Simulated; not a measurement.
# La2H2F2O2, PBE: a self-consistent calculation at fixed positions

Program: an electronic-structure code (development build), plane waves with its own PAW datasets. The cell is a known structure type with other elements put in, then strained and with its atoms displaced. It was generated, and needn't be a real material.

## Input

Lengths are in Å, energies in eV and positions fractional. Keys for the starting density, mixing and convergence are left out.

```yaml
crystal:
  lattice:
    - [3.724898, 0.015403, -0.004968]
    - [0.015403, 3.698326, -0.020698]
    - [-0.011047, -0.046025, 8.317344]
  atoms:
    - { symbol: La, position: [0.252806, 0.254697, 0.140409] }
    - { symbol: La, position: [0.765655, 0.721018, 0.859116] }
    - { symbol: H, position: [0.721719, 0.26169, 0.503316] }
    - { symbol: H, position: [0.247634, 0.728616, 0.496147] }
    - { symbol: F, position: [0.255527, 0.203131, 0.664072] }
    - { symbol: F, position: [0.746769, 0.759394, 0.33441] }
    - { symbol: O, position: [0.789638, 0.214134, 0.001975] }
    - { symbol: O, position: [0.254636, 0.770129, 0.998178] }
kpoints:
  mp_grid: { grid: [5, 5, 2], shift: [0.0, 0.0, 0.5] }
magnetization:
  spin_polarized: false
scf:
  occupations: { method: fermi_dirac }
  lower_state_search: "off"
hamiltonian:
  pseudopotentials: { kind: paw }
  xc: pbe
basis:
  ecutwfc: 420
```

## Result

- Free energy: -15286.4554 eV per cell, -1910.8069 eV per atom (its zero depends on the PAW datasets)
- Energy extrapolated to zero smearing: -15286.4236 eV per cell
- Valence electrons: 50
- k-points at the start of the run: 25
- Spin: not polarised

Electrons near each atom are the smooth valence density's integral over a sphere (radii in Å: La 1.40, H 0.66, F 0.96, O 0.95). The spheres may overlap, only waves up to 11 Å⁻¹ are summed, and the values aren't ionic charges.

| Atom | Electrons |
|---|---|
| La 1 | 8.59 |
| La 2 | 8.55 |
| H 3 | 0.41 |
| H 4 | 0.41 |
| F 5 | 6.59 |
| F 6 | 6.59 |
| O 7 | 5.92 |
| O 8 | 5.91 |

Long-wave Fourier components of the smooth valence density, as its integral over the cell times exp(-iG·r), in electrons:

| h k l | d, Å | Re | Im |
|---|---|---|---|
| 0 0 1 | 8.317 | 14.5 | -0.03 |
| 0 0 2 | 4.159 | 3.83 | -0.07 |
| 1 0 0 | 3.725 | 1.09 | -0.20 |
| 0 1 0 | 3.698 | 2.55 | 0.24 |
| 1 0 -1 | 3.403 | -1.02 | -0.49 |
| 1 0 1 | 3.396 | 4.21 | 0.23 |
| 0 1 -1 | 3.393 | -2.11 | -0.63 |
| 0 1 1 | 3.365 | 2.49 | 0.54 |
| 0 1 -2 | 2.779 | 16.9 | 1.48 |
| 1 0 -2 | 2.778 | 17.0 | -0.70 |
| 0 0 3 | 2.772 | 11.8 | 0.11 |
| 1 0 2 | 2.771 | -15.0 | 0.21 |
| 0 1 2 | 2.748 | -15.4 | -1.73 |
| 1 1 0 | 2.635 | -7.15 | -1.85 |

This state isn't known to be the ground state.
